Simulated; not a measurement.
# V2N2, r2SCAN +U: a self-consistent calculation at fixed positions

Program: an electronic-structure code (development build), plane waves with its own PAW datasets. The cell is a known structure type with other elements put in, at an estimated volume. It was generated, and needn't be a real material.

## Input

Lengths are in Å, energies in eV and positions fractional. Keys for the starting density, mixing and convergence are left out.

```yaml
crystal:
  lattice:
    - [2.30247261, 2.30247261, 0.0]
    - [-2.30247261, 2.30247261, 0.0]
    - [0.0, 0.0, 4.60494522]
  atoms:
    - { symbol: V, position: [0.0, 0.0, 0.0], spin: 2.0 }
    - { symbol: V, position: [0.5, 0.5, 0.5], spin: 2.0 }
    - { symbol: "N", position: [0.5, 0.0, 0.25] }
    - { symbol: "N", position: [0.0, 0.5, 0.75] }
kpoints:
  mp_grid: { grid: [6, 6, 4], shift: [0.5, 0.5, 0.5] }
magnetization:
  spin_polarized: true
scf:
  occupations: { method: fermi_dirac, width: 0.0108 }
hamiltonian:
  pseudopotentials: { kind: paw }
  xc: r2scan
  hubbard:
    projectors: all-electron-ortho-atomic
    sites: [{ species: V, l: d, u_eff: 5.19 }]
basis:
  ecutwfc: 500
```

## Result

- Free energy: -6600.5912 eV per cell, -1650.1478 eV per atom (its zero depends on the PAW datasets)
- Energy extrapolated to zero smearing: -6600.5912 eV per cell
- Valence electrons: 36
- k-points at the start of the run: 12
- Spin: collinear
- Total spin moment of the cell: about 4.0 μB

Electrons near each atom are the smooth valence density's integral over a sphere (radii in Å: V 1.40, N 1.02). The spheres may overlap, only waves up to 11 Å⁻¹ are summed, and the values aren't ionic charges. The spin moments are the program's own, from other spheres that don't overlap.

| Atom | Electrons | Spin moment, μB |
|---|---|---|
| V 1 | 12.63 | 1.68 |
| V 2 | 12.63 | 1.68 |
| N 3 | 5.09 | -0.18 |
| N 4 | 5.09 | -0.18 |

Long-wave Fourier components of the smooth valence density, as the integral over the cell of the density times exp(-iG·r), in electrons:

| h k l | d, Å | Re | Im |
|---|---|---|---|
| 0 1 1 | 2.659 | 15.1 | -6.52 |
| 0 1 -1 | 2.659 | 15.1 | 6.52 |
| 1 0 1 | 2.659 | 15.1 | 6.52 |
| 1 0 -1 | 2.659 | 15.1 | -6.52 |
| 0 0 2 | 2.303 | 8.20 | 0.00 |
| 1 1 0 | 2.303 | 8.20 | 0.00 |
| 1 -1 0 | 2.303 | 8.20 | 0.00 |
| 0 2 0 | 1.628 | 11.2 | 0.00 |
| 1 1 2 | 1.628 | 11.2 | 0.00 |
| 1 1 -2 | 1.628 | 11.2 | 0.00 |
| 1 -1 2 | 1.628 | 11.2 | 0.00 |
| 1 -1 -2 | 1.628 | 11.2 | 0.00 |
| 2 0 0 | 1.628 | 11.2 | 0.00 |
| 0 1 3 | 1.388 | 6.49 | 1.51 |

This state isn't known to be the ground state.
